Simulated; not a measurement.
# NO, a composed functional: a self-consistent calculation at fixed positions

Program: an electronic-structure code (development build), plane waves with its own PAW datasets. The system is an isolated atom, molecule or cluster in a periodic box.

## Input

Lengths are in Å, energies in eV and positions fractional. Keys for the starting density, mixing and convergence are left out.

```yaml
crystal:
  lattice:
    - [9.423735, 0.0, 0.0]
    - [0.0, 12.416994, 0.0]
    - [0.0, 0.0, 11.631705]
  atoms:
    - { symbol: "N", position: [0.821393, 0.338606, 0.076486] }
    - { symbol: O, position: [0.882803, 0.421147, 0.109699] }
kpoints:
  mp_grid: { grid: [1, 1, 1], shift: [0.0, 0.0, 0.0] }
magnetization:
  spin_polarized: false
scf:
  occupations: { method: fermi_dirac }
  lower_state_search: "off"
hamiltonian:
  pseudopotentials: { kind: paw }
  xc: { exchange: slater, correlation: pbe }
basis:
  ecutwfc: 420
```

## Result

- Free energy: -909.9905 eV per cell, -454.9952 eV per atom (its zero depends on the PAW datasets)
- Energy extrapolated to zero smearing: -909.8780 eV per cell
- Valence electrons: 11
- k-points at the start of the run: 1
- Spin: not polarised

Electrons near each atom are the smooth valence density's integral over a sphere (radii in Å: N 1.02, O 0.95). The spheres may overlap, only waves up to 11 Å⁻¹ are summed, and the values aren't ionic charges.

| Atom | Electrons |
|---|---|
| N 1 | 5.07 |
| O 2 | 5.77 |

Long-wave Fourier components of the smooth valence density, as its integral over the cell times exp(-iG·r), in electrons:

| h k l | d, Å | Re | Im |
|---|---|---|---|
| 0 1 0 | 12.417 | -7.72 | -6.91 |
| 0 0 1 | 11.632 | 8.81 | -5.95 |
| 1 0 0 | 9.424 | 6.33 | 8.16 |
| 0 1 1 | 8.489 | -9.64 | -1.29 |
| 0 1 -1 | 8.489 | -2.51 | -9.99 |
| 1 1 0 | 7.507 | 0.60 | -9.19 |
| 1 -1 0 | 7.507 | -10.1 | -1.85 |
| 1 0 1 | 7.322 | 9.30 | 3.02 |
| 1 0 -1 | 7.322 | 0.67 | 10.2 |
| 1 1 1 | 6.307 | -4.31 | -7.26 |
| 1 1 -1 | 6.307 | 5.76 | -7.40 |
| 1 -1 1 | 6.307 | -9.14 | 4.02 |
| 1 -1 -1 | 6.307 | -7.02 | -6.90 |
| 0 2 0 | 6.208 | 1.03 | 8.55 |

This state isn't known to be the ground state.
